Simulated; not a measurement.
# K4CdP2, PBE: a self-consistent calculation at fixed positions

Program: an electronic-structure code (development build), plane waves with its own PAW datasets. The cell is a known structure type with other elements put in, at an estimated volume. It was generated, and needn't be a real material.

## Input

Lengths are in Å, energies in eV and positions fractional. Keys for the starting density, mixing and convergence are left out.

```yaml
crystal:
  lattice:
    - [5.663253, 0.0, 0.0]
    - [-2.831627, 4.904522, 0.0]
    - [-2.831627, 1.634841, 9.028117]
  atoms:
    - { symbol: K, position: [0.20859, 0.79141, 0.62577] }
    - { symbol: K, position: [0.79141, 0.20859, 0.37423] }
    - { symbol: K, position: [0.39171, 0.60829, 0.17513] }
    - { symbol: K, position: [0.60829, 0.39171, 0.82487] }
    - { symbol: Cd, position: [0.0, 0.0, 0.0] }
    - { symbol: P, position: [0.0892, 0.9108, 0.2676] }
    - { symbol: P, position: [0.9108, 0.0892, 0.7324] }
kpoints:
  mp_grid: { grid: [4, 4, 2], shift: [0.5, 0.5, 0.0] }
magnetization:
  spin_polarized: false
scf:
  occupations: { method: fermi_dirac }
  lower_state_search: "off"
hamiltonian:
  pseudopotentials: { kind: paw }
  xc: pbe
basis:
  ecutwfc: 420
```

## Result

- Free energy: -15919.5479 eV per cell, -2274.2211 eV per atom (its zero depends on the PAW datasets)
- Energy extrapolated to zero smearing: -15919.5473 eV per cell
- Valence electrons: 66
- k-points at the start of the run: 12
- Spin: not polarised

Electrons near each atom are the smooth valence density's integral over a sphere (radii in Å: K 1.40, Cd 1.40, P 1.39). The spheres may overlap, only waves up to 11 Å⁻¹ are summed, and the values aren't ionic charges.

| Atom | Electrons |
|---|---|
| K 1 | 7.84 |
| K 2 | 7.84 |
| K 3 | 7.84 |
| K 4 | 7.84 |
| Cd 5 | 18.88 |
| P 6 | 4.36 |
| P 7 | 4.36 |

Long-wave Fourier components of the smooth valence density, as its integral over the cell times exp(-iG·r), in electrons:

| h k l | d, Å | Re | Im |
|---|---|---|---|
| 0 0 1 | 9.028 | 13.8 | 0.00 |
| 1 0 0 | 4.826 | 16.0 | 0.00 |
| 0 1 0 | 4.826 | 16.0 | 0.00 |
| 1 -1 -1 | 4.826 | 16.0 | 0.00 |
| 1 0 -1 | 4.611 | 10.8 | 0.00 |
| 0 1 1 | 4.611 | 10.8 | 0.00 |
| 1 -1 0 | 4.611 | 10.8 | 0.00 |
| 0 0 2 | 4.514 | 1.49 | 0.00 |
| 1 0 1 | 3.972 | 6.89 | 0.00 |
| 0 1 -1 | 3.972 | 6.89 | 0.00 |
| 1 -1 -2 | 3.972 | 6.89 | 0.00 |
| 1 0 -2 | 3.636 | 32.8 | 0.00 |
| 0 1 2 | 3.636 | 32.8 | 0.00 |
| 1 -1 1 | 3.636 | 32.8 | 0.00 |

This state isn't known to be the ground state.
